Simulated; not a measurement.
# SiO5Li3Be, HSE06: a self-consistent calculation at fixed positions

Program: an electronic-structure code (development build), plane waves with its own PAW datasets. The system is an isolated atom, molecule or cluster in a periodic box.

## Input

Lengths are in Å, energies in eV and positions fractional. Keys for the starting density, mixing and convergence are left out.

```yaml
crystal:
  lattice:
    - [14.473348, 0.0, 0.0]
    - [0.0, 16.324023, 0.0]
    - [0.0, 0.0, 15.369145]
  atoms:
    - { symbol: Si, position: [0.541915635, 0.478757589, 0.517560318] }
    - { symbol: O, position: [0.568639054, 0.574108884, 0.554120702] }
    - { symbol: Li, position: [0.620964722, 0.637334534, 0.480368249] }
    - { symbol: O, position: [0.568129995, 0.663936437, 0.404658523] }
    - { symbol: O, position: [0.587932945, 0.478189394, 0.421582079] }
    - { symbol: O, position: [0.428883539, 0.462441764, 0.533714545] }
    - { symbol: Li, position: [0.398255439, 0.477507188, 0.643056958] }
    - { symbol: Be, position: [0.379035278, 0.394657546, 0.48595124] }
    - { symbol: O, position: [0.44855574, 0.336063563, 0.431740477] }
    - { symbol: Li, position: [0.500437926, 0.400685338, 0.356943042] }
kpoints:
  mp_grid: { grid: [1, 1, 1], shift: [0, 0, 0] }
magnetization:
  spin_polarized: false
scf:
  occupations: { method: gaussian, width: 0.0316 }
hamiltonian:
  pseudopotentials: { kind: paw }
  xc: hse06
total_charge: 1
basis:
  ecutwfc: 420
```

## Result

- Free energy: -4167.3490 eV per cell, -416.7349 eV per atom (its zero depends on the PAW datasets)
- Valence electrons: 44
- k-points at the start of the run: 1
- Spin: not polarised

Electrons near each atom are the smooth valence density's integral over a sphere (radii in Å: Si 1.40, O 0.95, Li 1.40, Be 1.31). The spheres may overlap, only waves up to 11 Å⁻¹ are summed, and the values aren't ionic charges.

| Atom | Electrons |
|---|---|
| Si 1 | 5.51 |
| O 2 | 5.66 |
| Li 3 | 5.30 |
| O 4 | 5.29 |
| O 5 | 5.68 |
| O 6 | 5.92 |
| Li 7 | 2.94 |
| Be 8 | 3.23 |
| O 9 | 5.59 |
| Li 10 | 3.37 |

Long-wave Fourier components of the smooth valence density, as its integral over the cell times exp(-iG·r), in electrons:

| h k l | d, Å | Re | Im |
|---|---|---|---|
| 0 1 0 | 16.324 | -34.6 | -0.88 |
| 0 0 1 | 15.369 | -38.6 | -6.00 |
| 1 0 0 | 14.473 | -38.7 | 4.01 |
| 0 1 1 | 11.190 | 29.3 | 3.39 |
| 0 1 -1 | 11.190 | 31.5 | -2.03 |
| 1 1 0 | 10.830 | 23.2 | -1.93 |
| 1 -1 0 | 10.830 | 37.3 | -4.36 |
| 1 0 1 | 10.537 | 36.7 | 1.88 |
| 1 0 -1 | 10.537 | 31.0 | -9.23 |
| 1 1 1 | 8.853 | -21.7 | 0.65 |
| 1 1 -1 | 8.853 | -18.9 | 3.26 |
| 1 -1 1 | 8.853 | -36.7 | 0.14 |
| 1 -1 -1 | 8.853 | -29.2 | 7.73 |
| 0 2 0 | 8.162 | 14.7 | 2.06 |

This state isn't known to be the ground state.
